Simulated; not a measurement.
# YC2Ru3, r2SCAN: a self-consistent calculation at fixed positions

Program: an electronic-structure code (development build), plane waves with its own PAW datasets. The cell is a known structure type with other elements put in, at an estimated volume. It was generated, and needn't be a real material.

## Input

Lengths are in Å, energies in eV and positions fractional. Keys for the starting density, mixing and convergence are left out.

```yaml
crystal:
  lattice:
    - [5.520257, 0.0, 0.0]
    - [-2.760129, 4.780688, 0.0]
    - [0.0, 0.0, 3.049688]
  atoms:
    - { symbol: "Y", position: [0.0, 0.0, 0.0] }
    - { symbol: C, position: [0.3333, 0.6667, 0.0] }
    - { symbol: C, position: [0.6666, 0.3333, 0.0] }
    - { symbol: Ru, position: [0.5, 0.0, 0.5] }
    - { symbol: Ru, position: [0.5, 0.5, 0.5] }
    - { symbol: Ru, position: [0.0, 0.5, 0.5] }
kpoints:
  mp_grid: { grid: [4, 4, 6], shift: [0.0, 0.0, 0.0] }
magnetization:
  spin_polarized: false
scf:
  occupations: { method: cold, width: 0.0106 }
  lower_state_search: "off"
hamiltonian:
  pseudopotentials: { kind: paw }
  xc: r2scan
basis:
  ecutwfc: 500
```

## Result

- Free energy: -22035.3001 eV per cell, -3672.5500 eV per atom (its zero depends on the PAW datasets)
- Energy extrapolated to zero smearing: -22035.3000 eV per cell
- Valence electrons: 67
- k-points at the start of the run: 28
- Spin: not polarised

Electrons near each atom are the smooth valence density's integral over a sphere (radii in Å: Y 1.40, C 1.06, Ru 1.40). The spheres may overlap, only waves up to 11 Å⁻¹ are summed, and the values aren't ionic charges.

| Atom | Electrons |
|---|---|
| Y 1 | 8.90 |
| C 2 | 3.77 |
| C 3 | 3.77 |
| Ru 4 | 15.42 |
| Ru 5 | 15.41 |
| Ru 6 | 15.41 |

Long-wave Fourier components of the smooth valence density, as its integral over the cell times exp(-iG·r), in electrons:

| h k l | d, Å | Re | Im |
|---|---|---|---|
| 0 1 0 | 4.781 | -8.27 | 0.00 |
| 1 0 0 | 4.781 | -8.27 | 0.00 |
| 1 -1 0 | 4.781 | -8.27 | 0.00 |
| 0 0 1 | 3.050 | -19.5 | 0.00 |
| 1 -2 0 | 2.760 | -0.28 | 0.00 |
| 1 1 0 | 2.760 | -0.28 | 0.00 |
| 2 -1 0 | 2.760 | -0.28 | 0.00 |
| 0 1 1 | 2.571 | 10.6 | 0.00 |
| 0 1 -1 | 2.571 | 10.6 | 0.00 |
| 1 0 1 | 2.571 | 10.6 | 0.00 |
| 1 0 -1 | 2.571 | 10.6 | 0.00 |
| 1 -1 1 | 2.571 | 10.6 | 0.00 |
| 1 -1 -1 | 2.571 | 10.6 | 0.00 |
| 0 2 0 | 2.390 | 24.5 | 0.00 |

This state isn't known to be the ground state.
